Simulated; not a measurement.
# Pt2Si, PBE: a self-consistent calculation at fixed positions

Program: an electronic-structure code (development build), plane waves with its own PAW datasets. The cell is strained, with displaced atoms. It was generated, and needn't be a real material.

## Input

Lengths are in Å, energies in eV and positions fractional. Keys for the starting density, mixing and convergence are left out.

```yaml
crystal:
  lattice:
    - [0.037459, 4.026245, 0.023894]
    - [3.905119, 0.037459, -0.027819]
    - [1.992298, 2.013808, -2.916966]
  atoms:
    - { symbol: Pt, position: [0.765443, 0.241222, 0.508866] }
    - { symbol: Pt, position: [0.197514, 0.747687, 0.546413] }
    - { symbol: Si, position: [0.990442, 0.008644, 0.972255] }
kpoints:
  mp_grid: { grid: [5, 6, 6], shift: [0.5, 0.5, 0.5] }
magnetization:
  spin_polarized: false
scf:
  occupations: { method: fermi_dirac }
  lower_state_search: "off"
hamiltonian:
  pseudopotentials: { kind: paw }
  xc: pbe
basis:
  ecutwfc: 420
```

## Result

- Free energy: -25683.3060 eV per cell, -8561.1020 eV per atom (its zero depends on the PAW datasets)
- Energy extrapolated to zero smearing: -25683.2885 eV per cell
- Valence electrons: 40
- k-points at the start of the run: 90
- Spin: not polarised

Electrons near each atom are the smooth valence density's integral over a sphere (radii in Å: Pt 1.40, Si 1.40). The spheres may overlap, only waves up to 11 Å⁻¹ are summed, and the values aren't ionic charges.

| Atom | Electrons |
|---|---|
| Pt 1 | 17.30 |
| Pt 2 | 17.33 |
| Si 3 | 4.38 |

Long-wave Fourier components of the smooth valence density, as the integral over the cell of the density times exp(-iG·r), in electrons:

| h k l | d, Å | Re | Im |
|---|---|---|---|
| 1 0 0 | 3.332 | 6.37 | 0.67 |
| 1 0 1 | 3.293 | -0.97 | 0.45 |
| 0 1 1 | 3.266 | -1.93 | 0.62 |
| 0 1 0 | 3.222 | 1.71 | -0.06 |
| 0 0 1 | 2.915 | -19.6 | 3.86 |
| 1 1 1 | 2.830 | -19.5 | 0.67 |
| 1 -1 0 | 2.776 | -18.6 | -1.48 |
| 1 1 2 | 2.032 | 12.8 | -2.52 |
| 1 -1 -1 | 2.029 | 11.9 | 3.08 |
| 1 1 0 | 2.028 | 12.7 | 1.92 |
| 2 0 1 | 2.013 | 12.3 | 0.74 |
| 1 -1 1 | 1.992 | 12.5 | -1.14 |
| 0 2 1 | 1.952 | 11.9 | -1.25 |
| 1 0 -1 | 1.758 | -3.28 | -0.98 |

This state isn't known to be the ground state.
